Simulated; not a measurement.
# Ni4Si2ScRh, r2SCAN: a self-consistent calculation at fixed positions

Program: an electronic-structure code (development build), plane waves with its own PAW datasets. The cell is a stack of two films. It was generated, and needn't be a real material.

## Input

Lengths are in Å, energies in eV and positions fractional. Keys for the starting density, mixing and convergence are left out.

```yaml
crystal:
  lattice:
    - [3.433872, -0.022925, -0.005768]
    - [-0.022925, 3.258178, 0.060694]
    - [-0.015638, 0.164552, 8.775785]
  atoms:
    - { symbol: Ni, position: [0.892967, 0.9616, 0.316133] }
    - { symbol: Ni, position: [0.357837, 0.466813, 0.320936] }
    - { symbol: Ni, position: [0.835058, 0.456029, 0.504114] }
    - { symbol: Ni, position: [0.337833, 0.958945, 0.126549] }
    - { symbol: Si, position: [0.899957, 0.413542, 0.131492] }
    - { symbol: Si, position: [0.373002, 0.979277, 0.523395] }
    - { symbol: Sc, position: [0.71839, 0.120102, 0.900727] }
    - { symbol: Rh, position: [0.254522, 0.580641, 0.735562] }
kpoints:
  mp_grid: { grid: [5, 6, 2], shift: [0.0, 0.5, 0.5] }
magnetization:
  spin_polarized: false
scf:
  occupations: { method: gaussian, width: 0.0351 }
  lower_state_search: "off"
hamiltonian:
  pseudopotentials: { kind: paw }
  xc: r2scan
basis:
  ecutwfc: 500
```

## Result

- Free energy: -33216.3428 eV per cell, -4152.0428 eV per atom (its zero depends on the PAW datasets)
- Energy extrapolated to zero smearing: -33216.3417 eV per cell
- Valence electrons: 108
- k-points at the start of the run: 30
- Spin: not polarised

Electrons near each atom are the smooth valence density's integral over a sphere (radii in Å: Ni 1.38, Si 1.40, Sc 1.40, Rh 1.40). The spheres may overlap, only waves up to 11 Å⁻¹ are summed, and the values aren't ionic charges.

| Atom | Electrons |
|---|---|
| Ni 1 | 18.64 |
| Ni 2 | 18.58 |
| Ni 3 | 18.33 |
| Ni 4 | 18.42 |
| Si 5 | 4.31 |
| Si 6 | 4.01 |
| Sc 7 | 9.87 |
| Rh 8 | 16.45 |

Long-wave Fourier components of the smooth valence density, as its integral over the cell times exp(-iG·r), in electrons:

| h k l | d, Å | Re | Im |
|---|---|---|---|
| 0 0 1 | 8.771 | -14.0 | -23.6 |
| 0 0 2 | 4.386 | -13.9 | 9.73 |
| 1 0 0 | 3.434 | 0.51 | -7.28 |
| 0 1 0 | 3.256 | -4.98 | 0.54 |
| 1 0 -1 | 3.201 | -9.75 | -12.9 |
| 1 0 1 | 3.194 | -15.0 | -10.3 |
| 0 1 1 | 3.091 | 25.8 | -14.5 |
| 0 1 -1 | 3.016 | 26.0 | 17.3 |
| 0 0 3 | 2.924 | 2.08 | -5.31 |
| 1 0 -2 | 2.708 | 19.7 | 17.1 |
| 1 0 2 | 2.700 | -11.0 | 29.2 |
| 0 1 2 | 2.662 | 4.21 | -16.2 |
| 0 1 -2 | 2.569 | -9.85 | -2.92 |
| 1 -1 0 | 2.379 | -5.98 | 6.23 |

This state isn't known to be the ground state.
